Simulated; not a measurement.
# Zn6As4, PBE: a self-consistent calculation at fixed positions

Program: an electronic-structure code (development build), plane waves with its own PAW datasets. The cell is strained, with displaced atoms. It was generated, and needn't be a real material.

## Input

Lengths are in Å, energies in eV and positions fractional. Keys for the starting density, mixing and convergence are left out.

```yaml
crystal:
  lattice:
    - [5.664239, 0.018095, -0.018157]
    - [0.018095, 5.668734, 0.0013]
    - [-0.018157, 0.0013, 5.660331]
  atoms:
    - { symbol: Zn, position: [0.990274, 0.490451, 0.50724] }
    - { symbol: Zn, position: [0.010107, 0.519516, 0.003402] }
    - { symbol: Zn, position: [0.533939, 0.029547, 0.48958] }
    - { symbol: Zn, position: [0.99873, 0.013817, 0.48559] }
    - { symbol: Zn, position: [0.478757, 0.027671, 0.040433] }
    - { symbol: Zn, position: [0.51846, 0.490924, 0.018458] }
    - { symbol: As, position: [0.241599, 0.24371, 0.24162] }
    - { symbol: As, position: [0.272014, 0.75953, 0.755785] }
    - { symbol: As, position: [0.766919, 0.733918, 0.255312] }
    - { symbol: As, position: [0.756353, 0.249686, 0.738573] }
kpoints:
  mp_grid: { grid: [3, 3, 3], shift: [0.0, 0.5, 0.0] }
magnetization:
  spin_polarized: false
scf:
  occupations: { method: fermi_dirac }
  lower_state_search: "off"
hamiltonian:
  pseudopotentials: { kind: paw }
  xc: pbe
basis:
  ecutwfc: 420
```

## Result

- Free energy: -39336.7249 eV per cell, -3933.6725 eV per atom (its zero depends on the PAW datasets)
- Energy extrapolated to zero smearing: -39336.6974 eV per cell
- Valence electrons: 132
- k-points at the start of the run: 14
- Spin: not polarised

Electrons near each atom are the smooth valence density's integral over a sphere (radii in Å: Zn 1.40, As 1.40). The spheres may overlap, only waves up to 11 Å⁻¹ are summed, and the values aren't ionic charges.

| Atom | Electrons |
|---|---|
| Zn 1 | 11.52 |
| Zn 2 | 11.48 |
| Zn 3 | 11.57 |
| Zn 4 | 11.54 |
| Zn 5 | 11.62 |
| Zn 6 | 11.46 |
| As 7 | 14.58 |
| As 8 | 14.22 |
| As 9 | 14.44 |
| As 10 | 14.45 |

Long-wave Fourier components of the smooth valence density, as its integral over the cell times exp(-iG·r), in electrons:

| h k l | d, Å | Re | Im |
|---|---|---|---|
| 0 1 0 | 5.669 | -0.27 | -4.70 |
| 1 0 0 | 5.664 | 1.17 | 2.16 |
| 0 0 1 | 5.660 | -0.56 | -5.25 |
| 1 1 0 | 4.020 | -18.3 | -0.40 |
| 1 0 -1 | 4.017 | -18.6 | -6.19 |
| 0 1 1 | 4.006 | -19.6 | 0.96 |
| 0 1 -1 | 4.004 | -18.3 | 3.99 |
| 1 -1 0 | 3.994 | -18.9 | -4.83 |
| 1 0 1 | 3.991 | -19.0 | -5.30 |
| 1 1 -1 | 3.284 | -2.80 | -43.4 |
| 1 -1 -1 | 3.271 | 5.31 | 36.0 |
| 1 1 1 | 3.271 | 0.91 | 42.8 |
| 1 -1 1 | 3.256 | -2.97 | -47.1 |
| 0 2 0 | 2.834 | 8.88 | -8.87 |

This state isn't known to be the ground state.
